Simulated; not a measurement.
# O4H4Li4, PBEsol: a self-consistent calculation at fixed positions

Program: an electronic-structure code (development build), plane waves with its own PAW datasets. The cell is strained, with displaced atoms. It was generated, and needn't be a real material.

## Input

Lengths are in Å, energies in eV and positions fractional. Keys for the starting density, mixing and convergence are left out.

```yaml
crystal:
  lattice:
    - [7.241969, -0.078448, -0.043931]
    - [-0.039224, 3.583501, -0.006871]
    - [-0.026847, -0.008397, 4.507859]
  atoms:
    - { symbol: O, position: [0.006184, 0.499484, 0.200193] }
    - { symbol: O, position: [0.501869, 0.49917, 0.191023] }
    - { symbol: O, position: [0.255279, 0.999208, 0.809411] }
    - { symbol: O, position: [0.743397, 0.999352, 0.808947] }
    - { symbol: H, position: [0.998121, 0.514374, 0.409194] }
    - { symbol: H, position: [0.502742, 0.499333, 0.411899] }
    - { symbol: H, position: [0.258083, 0.983269, 0.588077] }
    - { symbol: H, position: [0.760695, 0.000922, 0.586162] }
    - { symbol: Li, position: [0.998708, 0.996654, 0.996187] }
    - { symbol: Li, position: [0.495338, 0.008872, 0.992485] }
    - { symbol: Li, position: [0.250693, 0.502268, 0.000424] }
    - { symbol: Li, position: [0.742779, 0.486089, 0.013357] }
kpoints:
  mp_grid: { grid: [3, 5, 4], shift: [0.0, 0.5, 0.0] }
magnetization:
  spin_polarized: false
scf:
  occupations: { method: fermi_dirac }
  lower_state_search: "off"
hamiltonian:
  pseudopotentials: { kind: paw }
  xc: pbesol
basis:
  ecutwfc: 420
```

## Result

- Free energy: -3126.3724 eV per cell, -260.5310 eV per atom (its zero depends on the PAW datasets)
- Energy extrapolated to zero smearing: -3126.3724 eV per cell
- Valence electrons: 40
- k-points at the start of the run: 31
- Spin: not polarised

Electrons near each atom are the smooth valence density's integral over a sphere (radii in Å: O 0.95, H 0.66, Li 1.40). The spheres may overlap, only waves up to 11 Å⁻¹ are summed, and the values aren't ionic charges.

| Atom | Electrons |
|---|---|
| O 1 | 5.85 |
| O 2 | 5.82 |
| O 3 | 5.81 |
| O 4 | 5.79 |
| H 5 | 1.11 |
| H 6 | 0.98 |
| H 7 | 0.97 |
| H 8 | 0.94 |
| Li 9 | 3.39 |
| Li 10 | 3.65 |
| Li 11 | 3.54 |
| Li 12 | 3.51 |

Long-wave Fourier components of the smooth valence density, as its integral over the cell times exp(-iG·r), in electrons:

| h k l | d, Å | Re | Im |
|---|---|---|---|
| 1 0 0 | 7.240 | -0.57 | -0.20 |
| 0 0 1 | 4.508 | 14.5 | -0.17 |
| 1 0 -1 | 3.848 | -0.57 | 0.40 |
| 1 0 1 | 3.806 | -0.48 | -0.64 |
| 2 0 0 | 3.620 | 0.03 | -0.49 |
| 0 1 0 | 3.583 | -0.01 | -0.12 |
| 1 -1 0 | 3.239 | -0.51 | -0.13 |
| 1 1 0 | 3.184 | 0.00 | 0.28 |
| 2 0 -1 | 2.839 | 0.21 | 17.1 |
| 0 1 -1 | 2.810 | 0.33 | -18.0 |
| 2 0 1 | 2.806 | -0.67 | -17.4 |
| 0 1 1 | 2.799 | 0.16 | 17.5 |
| 1 -1 -1 | 2.633 | 0.11 | 0.14 |
| 1 -1 1 | 2.628 | -0.01 | -0.39 |

This state isn't known to be the ground state.
